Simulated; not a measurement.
# Sb4Er3Co4Bi2ClO4, PBE: a self-consistent calculation at fixed positions

Program: an electronic-structure code (development build), plane waves with its own PAW datasets. The cell is a stack of two films. It was generated, and needn't be a real material.

## Input

Lengths are in Å, energies in eV and positions fractional. Keys for the starting density, mixing and convergence are left out.

```yaml
crystal:
  lattice:
    - [4.182555, -0.028509, -0.035663]
    - [0.028509, -3.986052, -0.03722]
    - [-0.177126, 0.18486, 20.496979]
  atoms:
    - { symbol: Sb, position: [0.29675, 0.339408, 0.186931] }
    - { symbol: Sb, position: [0.730301, 0.883792, 0.463737] }
    - { symbol: Sb, position: [0.267168, 0.387568, 0.045596] }
    - { symbol: Sb, position: [0.746811, 0.85968, 0.329691] }
    - { symbol: Er, position: [0.769614, 0.892233, 0.117027] }
    - { symbol: Er, position: [0.267253, 0.322715, 0.403343] }
    - { symbol: Co, position: [0.748348, 0.357289, 0.264929] }
    - { symbol: Co, position: [0.297314, 0.871556, 0.551493] }
    - { symbol: Co, position: [0.237903, 0.854647, 0.250166] }
    - { symbol: Co, position: [0.717495, 0.350343, 0.556993] }
    - { symbol: Er, position: [0.539241, 0.908254, 0.764275] }
    - { symbol: Bi, position: [0.077543, 0.405284, 0.652208] }
    - { symbol: Bi, position: [0.071098, 0.357437, 0.874229] }
    - { symbol: Cl, position: [0.554535, 0.81046, 0.947545] }
    - { symbol: O, position: [0.640035, 0.32671, 0.699568] }
    - { symbol: O, position: [0.101936, 0.851146, 0.692209] }
    - { symbol: O, position: [0.574083, 0.350707, 0.816176] }
    - { symbol: O, position: [0.098193, 0.787778, 0.815346] }
kpoints:
  mp_grid: { grid: [4, 5, 1], shift: [0.5, 0.0, 0.5] }
magnetization:
  spin_polarized: false
scf:
  occupations: { method: fermi_dirac }
  lower_state_search: "off"
hamiltonian:
  pseudopotentials: { kind: paw }
  xc: pbe
basis:
  ecutwfc: 420
```

## Result

- Free energy: -110844.1033 eV per cell, -6158.0057 eV per atom (its zero depends on the PAW datasets)
- Energy extrapolated to zero smearing: -110843.0665 eV per cell
- Valence electrons: 255
- k-points at the start of the run: 10
- Spin: not polarised

Electrons near each atom are the smooth valence density's integral over a sphere (radii in Å: Sb 1.40, Er 1.40, Co 1.39, Bi 1.40, Cl 1.28, O 0.95). The spheres may overlap, only waves up to 11 Å⁻¹ are summed, and the values aren't ionic charges.

| Atom | Electrons |
|---|---|
| Sb 1 | 13.43 |
| Sb 2 | 13.30 |
| Sb 3 | 13.07 |
| Sb 4 | 13.45 |
| Er 5 | 19.98 |
| Er 6 | 20.04 |
| Co 7 | 16.83 |
| Co 8 | 16.26 |
| Co 9 | 16.78 |
| Co 10 | 16.44 |
| Er 11 | 20.21 |
| Bi 12 | 13.07 |
| Bi 13 | 12.63 |
| Cl 14 | 6.19 |
| O 15 | 5.64 |
| O 16 | 5.72 |
| O 17 | 5.67 |
| O 18 | 5.67 |

Long-wave Fourier components of the smooth valence density, as its integral over the cell times exp(-iG·r), in electrons:

| h k l | d, Å | Re | Im |
|---|---|---|---|
| 0 0 1 | 20.492 | -25.6 | -14.9 |
| 0 0 2 | 10.246 | -28.0 | -8.66 |
| 0 0 3 | 6.831 | -19.5 | -0.73 |
| 0 0 4 | 5.123 | 10.2 | -21.5 |
| 1 0 0 | 4.182 | -14.6 | -2.33 |
| 1 0 -1 | 4.111 | 1.30 | -0.46 |
| 0 0 5 | 4.098 | -1.81 | -3.16 |
| 1 0 1 | 4.084 | 6.00 | -7.83 |
| 0 1 0 | 3.985 | 8.25 | -5.63 |
| 0 1 -1 | 3.925 | -0.68 | 6.19 |
| 0 1 1 | 3.899 | -6.65 | 2.25 |
| 1 0 -2 | 3.895 | -0.10 | -0.45 |
| 1 0 2 | 3.849 | 5.49 | -7.35 |
| 0 1 -2 | 3.737 | -10.4 | -5.03 |

This state isn't known to be the ground state.
